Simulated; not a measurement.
# Rh3LaB2, PBE: a self-consistent calculation at fixed positions

Program: an electronic-structure code (development build), plane waves with its own PAW datasets. The cell is strained, with displaced atoms. It was generated, and needn't be a real material.

## Input

Lengths are in Å, energies in eV and positions fractional. Keys for the starting density, mixing and convergence are left out.

```yaml
crystal:
  lattice:
    - [5.438362, 0.000691, 0.00204]
    - [-2.718583, 4.699751, -0.004654]
    - [0.001168, -0.002404, 3.115876]
  atoms:
    - { symbol: Rh, position: [0.491465, 0.058247, 0.502559] }
    - { symbol: Rh, position: [0.462357, 0.476277, 0.424583] }
    - { symbol: Rh, position: [0.968165, 0.460485, 0.440358] }
    - { symbol: La, position: [0.028049, 0.96628, 0.958149] }
    - { symbol: B, position: [0.328731, 0.674464, 0.954422] }
    - { symbol: B, position: [0.699492, 0.359144, 0.037089] }
kpoints:
  mp_grid: { grid: [4, 4, 6], shift: [0.0, 0.0, 0.5] }
magnetization:
  spin_polarized: false
scf:
  occupations: { method: fermi_dirac, width: 0.0193 }
  lower_state_search: "off"
hamiltonian:
  pseudopotentials: { kind: paw }
  xc: pbe
basis:
  ecutwfc: 420
```

## Result

- Free energy: -25771.4973 eV per cell, -4295.2496 eV per atom (its zero depends on the PAW datasets)
- Energy extrapolated to zero smearing: -25771.4956 eV per cell
- Valence electrons: 68
- k-points at the start of the run: 48
- Spin: not polarised

Electrons near each atom are the smooth valence density's integral over a sphere (radii in Å: Rh 1.40, La 1.40, B 1.15). The spheres may overlap, only waves up to 11 Å⁻¹ are summed, and the values aren't ionic charges.

| Atom | Electrons |
|---|---|
| Rh 1 | 16.90 |
| Rh 2 | 16.76 |
| Rh 3 | 16.98 |
| La 4 | 8.51 |
| B 5 | 2.82 |
| B 6 | 3.66 |

Long-wave Fourier components of the smooth valence density, as its integral over the cell times exp(-iG·r), in electrons:

| h k l | d, Å | Re | Im |
|---|---|---|---|
| 1 0 0 | 4.708 | -8.60 | -2.34 |
| 1 -1 0 | 4.707 | -8.64 | -6.54 |
| 0 1 0 | 4.700 | -9.74 | -8.77 |
| 0 0 1 | 3.116 | -24.1 | -7.80 |
| 2 -1 0 | 2.719 | -5.34 | -2.20 |
| 1 1 0 | 2.715 | -3.68 | 2.04 |
| 1 -2 0 | 2.715 | -2.42 | -10.8 |
| 1 -1 1 | 2.600 | 11.0 | 1.29 |
| 0 1 -1 | 2.599 | 11.7 | -1.14 |
| 1 0 -1 | 2.599 | 10.6 | -1.01 |
| 1 0 1 | 2.598 | 11.4 | 1.68 |
| 1 -1 -1 | 2.596 | 10.1 | 1.78 |
| 0 1 1 | 2.595 | 7.56 | 16.0 |
| 2 0 0 | 2.354 | 24.4 | 7.34 |

This state isn't known to be the ground state.
